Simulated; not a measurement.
# La2GeMgO6, a composed functional: a self-consistent calculation at fixed positions

Program: an electronic-structure code (development build), plane waves with its own PAW datasets. The cell matches entry 7117794 of the Crystallography Open Database, at 1.026 times its volume per atom.

## Input

Lengths are in Å, energies in eV and positions fractional. Keys for the starting density, mixing and convergence are left out.

```yaml
crystal:
  lattice:
    - [2.780365, 1.605243, 4.482044]
    - [-2.780365, 1.605243, 4.482044]
    - [0.0, -3.210485, 4.482044]
  atoms:
    - { symbol: La, position: [0.752, 0.752, 0.752] }
    - { symbol: Ge, position: [0.503, 0.503, 0.503] }
    - { symbol: Mg, position: [0.0, 0.0, 0.0] }
    - { symbol: O, position: [0.69, 0.255, 0.789] }
    - { symbol: O, position: [0.789, 0.69, 0.255] }
    - { symbol: O, position: [0.255, 0.789, 0.69] }
    - { symbol: O, position: [0.208, 0.324, 0.735] }
    - { symbol: O, position: [0.735, 0.208, 0.324] }
    - { symbol: O, position: [0.324, 0.735, 0.208] }
    - { symbol: La, position: [0.248, 0.248, 0.248] }
kpoints:
  mp_grid: { grid: [4, 4, 4], shift: [0.0, 0.0, 0.0] }
magnetization:
  spin_polarized: false
scf:
  occupations: { method: cold, width: 0.2916 }
  lower_state_search: "off"
hamiltonian:
  pseudopotentials: { kind: paw }
  xc: { exchange: r2scan, correlation: pbesol }
basis:
  ecutwfc: 500
```

## Result

- Free energy: -22222.0780 eV per cell, -2222.2078 eV per atom (its zero depends on the PAW datasets)
- Energy extrapolated to zero smearing: -22222.0780 eV per cell
- Valence electrons: 82
- k-points at the start of the run: 14
- Spin: not polarised

Electrons near each atom are the smooth valence density's integral over a sphere (radii in Å: La 1.40, Ge 1.40, Mg 1.40, O 0.95). The spheres may overlap, only waves up to 11 Å⁻¹ are summed, and the values aren't ionic charges.

| Atom | Electrons |
|---|---|
| La 1 | 8.12 |
| Ge 2 | 14.75 |
| Mg 3 | 9.70 |
| O 4 | 5.81 |
| O 5 | 5.81 |
| O 6 | 5.81 |
| O 7 | 5.81 |
| O 8 | 5.81 |
| O 9 | 5.81 |
| La 10 | 8.08 |

Long-wave Fourier components of the smooth valence density, as its integral over the cell times exp(-iG·r), in electrons:

| h k l | d, Å | Re | Im |
|---|---|---|---|
| 0 1 0 | 4.534 | -5.29 | 0.42 |
| 1 0 0 | 4.534 | -5.29 | 0.42 |
| 0 0 1 | 4.534 | -5.29 | 0.42 |
| 1 1 1 | 4.482 | -6.91 | 0.62 |
| 1 1 0 | 3.915 | 16.5 | 0.24 |
| 1 0 1 | 3.915 | 16.5 | 0.24 |
| 0 1 1 | 3.915 | 16.5 | 0.24 |
| 0 1 -1 | 2.780 | 13.4 | 0.76 |
| 1 0 -1 | 2.780 | 13.4 | -0.76 |
| 1 -1 0 | 2.780 | 13.4 | 0.76 |
| 1 2 1 | 2.756 | 15.3 | -0.14 |
| 2 1 1 | 2.756 | 15.3 | -0.14 |
| 1 1 2 | 2.756 | 15.3 | -0.14 |
| 1 1 -1 | 2.370 | -0.85 | -0.48 |

This state isn't known to be the ground state.
